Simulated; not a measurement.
# ScGe, a composed functional: a self-consistent calculation at fixed positions

Program: an electronic-structure code (development build), plane waves with its own PAW datasets. The cell is a known structure type with other elements put in, then strained and with its atoms displaced. It was generated, and needn't be a real material.

## Input

Lengths are in Å, energies in eV and positions fractional. Keys for the starting density, mixing and convergence are left out.

```yaml
crystal:
  lattice:
    - [-0.110634, 2.729757, 2.759448]
    - [2.746694, -0.005162, 2.653976]
    - [2.771235, 2.648826, -0.029703]
  atoms:
    - { symbol: Sc, position: [0.986734, 0.038305, 0.006179] }
    - { symbol: Ge, position: [0.56145, 0.453732, 0.480035] }
kpoints:
  mp_grid: { grid: [3, 4, 4], shift: [0, 0, 0] }
magnetization:
  spin_polarized: false
scf:
  occupations: { method: cold, width: 0.1284 }
hamiltonian:
  pseudopotentials: { kind: paw }
  xc:
    exchange: pbe
    correlation: pbe
    exx: { coeff: 0.374, omega: 0.253 }
basis:
  ecutwfc: 420
```

## Result

The hybrid ran on the mesh above. Its free energy and density were then corrected to a 6×6×6 mesh, by adding the change that a PBE run showed between the two meshes.

- Free energy: -6433.1178 eV per cell, -3216.5589 eV per atom (its zero depends on the PAW datasets)
- Valence electrons: 25
- k-points at the start of the run: 26
- Spin: not polarised

Electrons near each atom are the smooth valence density's integral over a sphere (radii in Å: Sc 1.40, Ge 1.40). The spheres may overlap, only waves up to 11 Å⁻¹ are summed, and the values aren't ionic charges.

| Atom | Electrons |
|---|---|
| Sc 1 | 9.59 |
| Ge 2 | 13.13 |

Long-wave Fourier components of the smooth valence density, as its integral over the cell times exp(-iG·r), in electrons:

| h k l | d, Å | Re | Im |
|---|---|---|---|
| 1 0 0 | 3.279 | -2.75 | 4.42 |
| 0 0 1 | 3.151 | -3.40 | -1.51 |
| 0 1 0 | 3.116 | -3.25 | -4.42 |
| 1 1 1 | 3.111 | -3.61 | -1.56 |
| 0 1 1 | 2.811 | 14.2 | 2.18 |
| 1 1 0 | 2.718 | 14.7 | -1.76 |
| 1 0 1 | 2.690 | 14.3 | -2.09 |
| 1 0 -1 | 2.003 | 10.3 | -3.06 |
| 1 -1 0 | 1.974 | 9.37 | -3.24 |
| 2 1 1 | 1.938 | 10.5 | -2.91 |
| 1 1 2 | 1.915 | 10.7 | 0.20 |
| 1 2 1 | 1.909 | 10.1 | 0.62 |
| 0 1 -1 | 1.887 | 10.5 | 0.40 |
| 1 -1 -1 | 1.726 | -1.37 | 5.75 |

This state isn't known to be the ground state.
